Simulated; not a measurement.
# Ho2Pt6, r2SCAN: a self-consistent calculation at fixed positions

Program: an electronic-structure code (development build), plane waves with its own PAW datasets. The cell matches entry 2310228 of the Crystallography Open Database, at 1.010 times its volume per atom.

## Input

Lengths are in Å, energies in eV and positions fractional. Keys for the starting density, mixing and convergence are left out.

```yaml
crystal:
  lattice:
    - [4.07111142, 4.07111142, 0.0]
    - [0.0, 4.07111142, 4.07111142]
    - [4.07111142, 0.0, 4.07111142]
  atoms:
    - { symbol: Ho, position: [0.0, 0.0, 0.0], spin: 4.0 }
    - { symbol: Ho, position: [0.5, 0.5, 0.5], spin: 4.0 }
    - { symbol: Pt, position: [0.0, 0.5, 0.0] }
    - { symbol: Pt, position: [0.5, 0.0, 0.5] }
    - { symbol: Pt, position: [0.0, 0.0, 0.5] }
    - { symbol: Pt, position: [0.5, 0.5, 0.0] }
    - { symbol: Pt, position: [0.0, 0.5, 0.5] }
    - { symbol: Pt, position: [0.5, 0.0, 0.0] }
kpoints:
  mp_grid: { grid: [4, 4, 4], shift: [0.0, 0.0, 0.0] }
magnetization:
  spin_polarized: true
scf:
  occupations: { method: gaussian, width: 0.0439 }
hamiltonian:
  pseudopotentials: { kind: paw }
  xc: r2scan
basis:
  ecutwfc: 500
```

## Result

- Free energy: -97893.3204 eV per cell, -12236.6651 eV per atom (its zero depends on the PAW datasets)
- Energy extrapolated to zero smearing: -97893.3168 eV per cell
- Valence electrons: 150
- k-points at the start of the run: 36 (the crystal's symmetry wasn't imposed)
- Spin: collinear
- Total spin moment of the cell: about 8.1 μB

Electrons near each atom are the smooth valence density's integral over a sphere (radii in Å: Ho 1.40, Pt 1.40). The spheres may overlap, only waves up to 11 Å⁻¹ are summed, and the values aren't ionic charges. The spin moments are the program's own, from other spheres that don't overlap.

| Atom | Electrons | Spin moment, μB |
|---|---|---|
| Ho 1 | 19.05 | 3.98 |
| Ho 2 | 19.05 | 3.98 |
| Pt 3 | 17.07 | 0.01 |
| Pt 4 | 17.07 | 0.01 |
| Pt 5 | 17.07 | 0.01 |
| Pt 6 | 17.07 | 0.01 |
| Pt 7 | 17.07 | 0.01 |
| Pt 8 | 17.07 | 0.01 |

Long-wave Fourier components of the smooth valence density, as its integral over the cell times exp(-iG·r), in electrons:

| h k l | d, Å | Re | Im |
|---|---|---|---|
| 0 1 1 | 4.071 | 4.90 | 0.00 |
| 1 0 1 | 4.071 | 4.90 | 0.00 |
| 1 1 0 | 4.071 | 4.90 | 0.00 |
| 0 1 -1 | 2.879 | 5.12 | 0.00 |
| 1 0 -1 | 2.879 | 5.11 | 0.00 |
| 1 1 2 | 2.879 | 5.11 | 0.00 |
| 1 2 1 | 2.879 | 5.12 | 0.00 |
| 1 -1 0 | 2.879 | 5.12 | 0.00 |
| 2 1 1 | 2.879 | 5.11 | 0.00 |
| 0 0 2 | 2.350 | 71.2 | 0.00 |
| 0 2 0 | 2.350 | 71.2 | 0.00 |
| 2 0 0 | 2.350 | 71.2 | 0.00 |
| 2 2 2 | 2.350 | 71.2 | 0.00 |
| 0 2 2 | 2.036 | 58.3 | 0.00 |

This state isn't known to be the ground state. An open f shell has many self-consistent states, and a run often ends in a higher one.
